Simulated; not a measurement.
# Ca12S11, r2SCAN: a self-consistent calculation at fixed positions

Program: an electronic-structure code (development build), plane waves with its own PAW datasets. The cell is a crystal's, with a point defect. It was generated, and needn't be a real material.

## Input

Lengths are in Å, energies in eV and positions fractional. Keys for the starting density, mixing and convergence are left out.

```yaml
crystal:
  lattice:
    - [0.0, 5.64159122, 5.64159122]
    - [5.64159122, 0.0, 5.64159122]
    - [8.46238683, 8.46238683, 0.0]
  atoms:
    - { symbol: Ca, position: [0.0, 0.0, 0.0] }
    - { symbol: Ca, position: [0.0, 0.0, 0.333333333] }
    - { symbol: Ca, position: [0.998417374, 0.998417374, 0.667721751], spin: 0.1667 }
    - { symbol: Ca, position: [0.998417374, 0.501582626, 0.998944916], spin: 0.1667 }
    - { symbol: Ca, position: [0.0, 0.5, 0.333333333] }
    - { symbol: Ca, position: [0.998417374, 0.501582626, 0.667721751], spin: 0.1667 }
    - { symbol: Ca, position: [0.501582626, 0.998417374, 0.998944916], spin: 0.1667 }
    - { symbol: Ca, position: [0.5, 0.0, 0.333333333] }
    - { symbol: Ca, position: [0.501582626, 0.998417374, 0.667721751], spin: 0.1667 }
    - { symbol: Ca, position: [0.501582626, 0.501582626, 0.998944916], spin: 0.1667 }
    - { symbol: Ca, position: [0.5, 0.5, 0.333333333] }
    - { symbol: Ca, position: [0.5, 0.5, 0.666666667] }
    - { symbol: S, position: [0.25, 0.25, 0.166666667] }
    - { symbol: S, position: [0.25, 0.25, 0.5] }
    - { symbol: S, position: [0.25, 0.25, 0.833333333] }
    - { symbol: S, position: [0.25, 0.75, 0.166666667] }
    - { symbol: S, position: [0.25, 0.75, 0.5] }
    - { symbol: S, position: [0.25, 0.75, 0.833333333] }
    - { symbol: S, position: [0.75, 0.25, 0.166666667] }
    - { symbol: S, position: [0.75, 0.25, 0.5] }
    - { symbol: S, position: [0.75, 0.25, 0.833333333] }
    - { symbol: S, position: [0.75, 0.75, 0.166666667] }
    - { symbol: S, position: [0.75, 0.75, 0.5] }
kpoints:
  mp_grid: { grid: [3, 3, 2], shift: [0.5, 0.5, 0.5] }
magnetization:
  spin_polarized: true
scf:
  occupations: { method: fermi_dirac }
hamiltonian:
  pseudopotentials: { kind: paw }
  xc: r2scan
basis:
  ecutwfc: 500
total_charge: 1
```

## Result

- Free energy: -31885.6588 eV per cell, -1386.3330 eV per atom (its zero depends on the PAW datasets)
- Energy extrapolated to zero smearing: -31885.6576 eV per cell
- Valence electrons: 185
- k-points at the start of the run: 6
- Spin: collinear
- Total spin moment of the cell: about 1.0 μB

Electrons near each atom are the smooth valence density's integral over a sphere (radii in Å: Ca 1.40, S 1.32). The spheres may overlap, only waves up to 11 Å⁻¹ are summed, and the values aren't ionic charges. The spin moments are the program's own, from other spheres that don't overlap.

| Atom | Electrons | Spin moment, μB |
|---|---|---|
| Ca 1 | 8.45 | 0.00 |
| Ca 2 | 8.45 | 0.00 |
| Ca 3 | 8.42 | 0.02 |
| Ca 4 | 8.42 | 0.02 |
| Ca 5 | 8.45 | 0.00 |
| Ca 6 | 8.42 | 0.02 |
| Ca 7 | 8.42 | 0.02 |
| Ca 8 | 8.45 | 0.00 |
| Ca 9 | 8.42 | 0.02 |
| Ca 10 | 8.42 | 0.02 |
| Ca 11 | 8.45 | 0.00 |
| Ca 12 | 8.45 | 0.00 |
| S 13 | 5.42 | 0.00 |
| S 14 | 5.42 | 0.00 |
| S 15 | 5.43 | 0.01 |
| S 16 | 5.43 | 0.01 |
| S 17 | 5.43 | 0.01 |
| S 18 | 5.43 | 0.01 |
| S 19 | 5.43 | 0.01 |
| S 20 | 5.43 | 0.01 |
| S 21 | 5.43 | 0.01 |
| S 22 | 5.43 | 0.01 |
| S 23 | 5.43 | 0.01 |

Long-wave Fourier components of the smooth valence density, as its integral over the cell times exp(-iG·r), in electrons:

| h k l | d, Å | Re | Im |
|---|---|---|---|
| 0 0 1 | 9.771 | -2.74 | -4.74 |
| 1 1 1 | 6.910 | 2.50 | 4.33 |
| 0 1 1 | 6.514 | 4.42 | -2.55 |
| 1 0 1 | 6.514 | 4.42 | -2.55 |
| 0 1 0 | 6.514 | 0.00 | -4.82 |
| 1 0 0 | 6.514 | 0.00 | -4.82 |
| 1 1 0 | 5.642 | 5.04 | 0.00 |
| 1 1 2 | 5.642 | -2.28 | 3.96 |
| 0 0 2 | 4.886 | 2.12 | -3.67 |
| 0 1 2 | 4.740 | 4.10 | 2.37 |
| 0 1 -1 | 4.740 | -3.69 | -2.13 |
| 1 0 2 | 4.740 | 4.10 | 2.37 |
| 1 0 -1 | 4.740 | -3.69 | -2.13 |
| 1 1 3 | 3.989 | -3.90 | 0.00 |

This state isn't known to be the ground state.
